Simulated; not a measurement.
# Cd2Pd6O8, r2SCAN: a self-consistent calculation at fixed positions

Program: an electronic-structure code (development build), plane waves with its own PAW datasets. The cell is strained, with displaced atoms. It was generated, and needn't be a real material.

## Input

Lengths are in Å, energies in eV and positions fractional. Keys for the starting density, mixing and convergence are left out.

```yaml
crystal:
  lattice:
    - [5.879057, 0.009615, 0.005688]
    - [0.009615, 5.813769, 0.048173]
    - [0.005688, 0.048173, 5.846994]
  atoms:
    - { symbol: Cd, position: [0.00716, 0.019077, 0.994663] }
    - { symbol: Cd, position: [0.512363, 0.494671, 0.467043] }
    - { symbol: Pd, position: [0.291609, 0.940118, 0.46337] }
    - { symbol: Pd, position: [0.468767, 0.769697, 0.987993] }
    - { symbol: Pd, position: [0.752896, 0.979731, 0.463483] }
    - { symbol: Pd, position: [0.497013, 0.213892, 0.006673] }
    - { symbol: Pd, position: [0.982971, 0.472198, 0.749053] }
    - { symbol: Pd, position: [0.998251, 0.451607, 0.254797] }
    - { symbol: O, position: [0.29282, 0.217925, 0.254183] }
    - { symbol: O, position: [0.237764, 0.734478, 0.750593] }
    - { symbol: O, position: [0.796329, 0.766244, 0.282392] }
    - { symbol: O, position: [0.757062, 0.237186, 0.760368] }
    - { symbol: O, position: [0.754009, 0.735768, 0.739201] }
    - { symbol: O, position: [0.760008, 0.249357, 0.26519] }
    - { symbol: O, position: [0.218922, 0.242337, 0.734951] }
    - { symbol: O, position: [0.256005, 0.731847, 0.28018] }
kpoints:
  mp_grid: { grid: [3, 3, 3], shift: [0.5, 0.5, 0.5] }
magnetization:
  spin_polarized: false
scf:
  occupations: { method: fermi_dirac }
  lower_state_search: "off"
hamiltonian:
  pseudopotentials: { kind: paw }
  xc: r2scan
basis:
  ecutwfc: 500
```

## Result

- Free energy: -62983.6699 eV per cell, -3936.4794 eV per atom (its zero depends on the PAW datasets)
- Energy extrapolated to zero smearing: -62983.6023 eV per cell
- Valence electrons: 196
- k-points at the start of the run: 14
- Spin: not polarised

Electrons near each atom are the smooth valence density's integral over a sphere (radii in Å: Cd 1.40, Pd 1.40, O 0.95). The spheres may overlap, only waves up to 11 Å⁻¹ are summed, and the values aren't ionic charges.

| Atom | Electrons |
|---|---|
| Cd 1 | 18.53 |
| Cd 2 | 18.53 |
| Pd 3 | 18.24 |
| Pd 4 | 17.33 |
| Pd 5 | 18.23 |
| Pd 6 | 17.53 |
| Pd 7 | 17.74 |
| Pd 8 | 17.55 |
| O 9 | 5.71 |
| O 10 | 5.65 |
| O 11 | 5.84 |
| O 12 | 5.68 |
| O 13 | 5.59 |
| O 14 | 5.79 |
| O 15 | 5.62 |
| O 16 | 5.92 |

Long-wave Fourier components of the smooth valence density, as its integral over the cell times exp(-iG·r), in electrons:

| h k l | d, Å | Re | Im |
|---|---|---|---|
| 1 0 0 | 5.879 | -1.39 | -0.32 |
| 0 0 1 | 5.846 | -2.71 | -9.34 |
| 0 1 0 | 5.813 | 5.82 | -2.07 |
| 0 1 1 | 4.157 | 8.41 | -13.3 |
| 1 0 1 | 4.149 | 4.95 | 0.23 |
| 1 0 -1 | 4.142 | 6.81 | -10.9 |
| 1 1 0 | 4.140 | 2.64 | -10.1 |
| 1 -1 0 | 4.127 | -10.1 | 5.41 |
| 0 1 -1 | 4.089 | 12.3 | -5.24 |
| 1 1 1 | 3.400 | 2.67 | -4.79 |
| 1 -1 -1 | 3.388 | 0.21 | 1.24 |
| 1 1 -1 | 3.358 | -4.52 | 0.39 |
| 1 -1 1 | 3.355 | -2.41 | -1.44 |
| 2 0 0 | 2.939 | 16.7 | 14.1 |

This state isn't known to be the ground state.
